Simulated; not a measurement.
# Cu2O10P2, a composed functional: a self-consistent calculation at fixed positions

Program: an electronic-structure code (development build), plane waves with its own PAW datasets. The cell is a known structure type with other elements put in, at an estimated volume. It was generated, and needn't be a real material.

## Input

Lengths are in Å, energies in eV and positions fractional. Keys for the starting density, mixing and convergence are left out.

```yaml
crystal:
  lattice:
    - [6.32051155, 0.0, 0.0]
    - [0.0, 6.32051155, 0.0]
    - [0.0, 0.0, 4.06394757]
  atoms:
    - { symbol: Cu, position: [0.25, 0.25, 0.7816] }
    - { symbol: Cu, position: [0.75, 0.75, 0.2184] }
    - { symbol: O, position: [0.25, 0.25, 0.2058] }
    - { symbol: O, position: [0.75, 0.75, 0.7942] }
    - { symbol: P, position: [0.25, 0.75, 0.5] }
    - { symbol: P, position: [0.75, 0.25, 0.5] }
    - { symbol: O, position: [0.7582, 0.4445, 0.2866] }
    - { symbol: O, position: [0.0555, 0.7582, 0.2866] }
    - { symbol: O, position: [0.7418, 0.0555, 0.2866] }
    - { symbol: O, position: [0.4445, 0.7418, 0.2866] }
    - { symbol: O, position: [0.2418, 0.5555, 0.7134] }
    - { symbol: O, position: [0.9445, 0.2418, 0.7134] }
    - { symbol: O, position: [0.2582, 0.9445, 0.7134] }
    - { symbol: O, position: [0.5555, 0.2582, 0.7134] }
kpoints:
  mp_grid: { grid: [3, 3, 5], shift: [0.0, 0.0, 0.0] }
magnetization:
  spin_polarized: false
scf:
  occupations: { method: fermi_dirac, width: 0.1261 }
  lower_state_search: "off"
hamiltonian:
  pseudopotentials: { kind: paw }
  xc: { exchange: rpbe, correlation: pbe }
basis:
  ecutwfc: 420
```

## Result

- Free energy: -20455.0404 eV per cell, -1461.0743 eV per atom (its zero depends on the PAW datasets)
- Energy extrapolated to zero smearing: -20454.4954 eV per cell
- Valence electrons: 108
- k-points at the start of the run: 9
- Spin: not polarised

Electrons near each atom are the smooth valence density's integral over a sphere (radii in Å: Cu 1.40, O 0.95, P 1.39). The spheres may overlap, only waves up to 11 Å⁻¹ are summed, and the values aren't ionic charges.

| Atom | Electrons |
|---|---|
| Cu 1 | 19.44 |
| Cu 2 | 19.44 |
| O 3 | 5.44 |
| O 4 | 5.44 |
| P 5 | 10.42 |
| P 6 | 10.42 |
| O 7 | 5.84 |
| O 8 | 5.84 |
| O 9 | 5.84 |
| O 10 | 5.84 |
| O 11 | 5.84 |
| O 12 | 5.84 |
| O 13 | 5.84 |
| O 14 | 5.84 |

Long-wave Fourier components of the smooth valence density, as its integral over the cell times exp(-iG·r), in electrons:

| h k l | d, Å | Re | Im |
|---|---|---|---|
| 1 1 0 | 4.469 | -23.0 | 0.00 |
| 1 -1 0 | 4.469 | 23.0 | 0.00 |
| 0 0 1 | 4.064 | -5.23 | 0.00 |
| 0 1 1 | 3.418 | 32.6 | 0.00 |
| 0 1 -1 | 3.418 | -32.6 | 0.00 |
| 1 0 1 | 3.418 | 32.6 | 0.00 |
| 1 0 -1 | 3.418 | -32.6 | 0.00 |
| 0 2 0 | 3.160 | -45.6 | 0.00 |
| 2 0 0 | 3.160 | -45.6 | 0.00 |
| 1 1 1 | 3.007 | -13.9 | 0.00 |
| 1 1 -1 | 3.007 | -13.9 | 0.00 |
| 1 -1 1 | 3.007 | 13.9 | 0.00 |
| 1 -1 -1 | 3.007 | 13.9 | 0.00 |
| 0 2 1 | 2.495 | -4.56 | 0.00 |

This state isn't known to be the ground state.
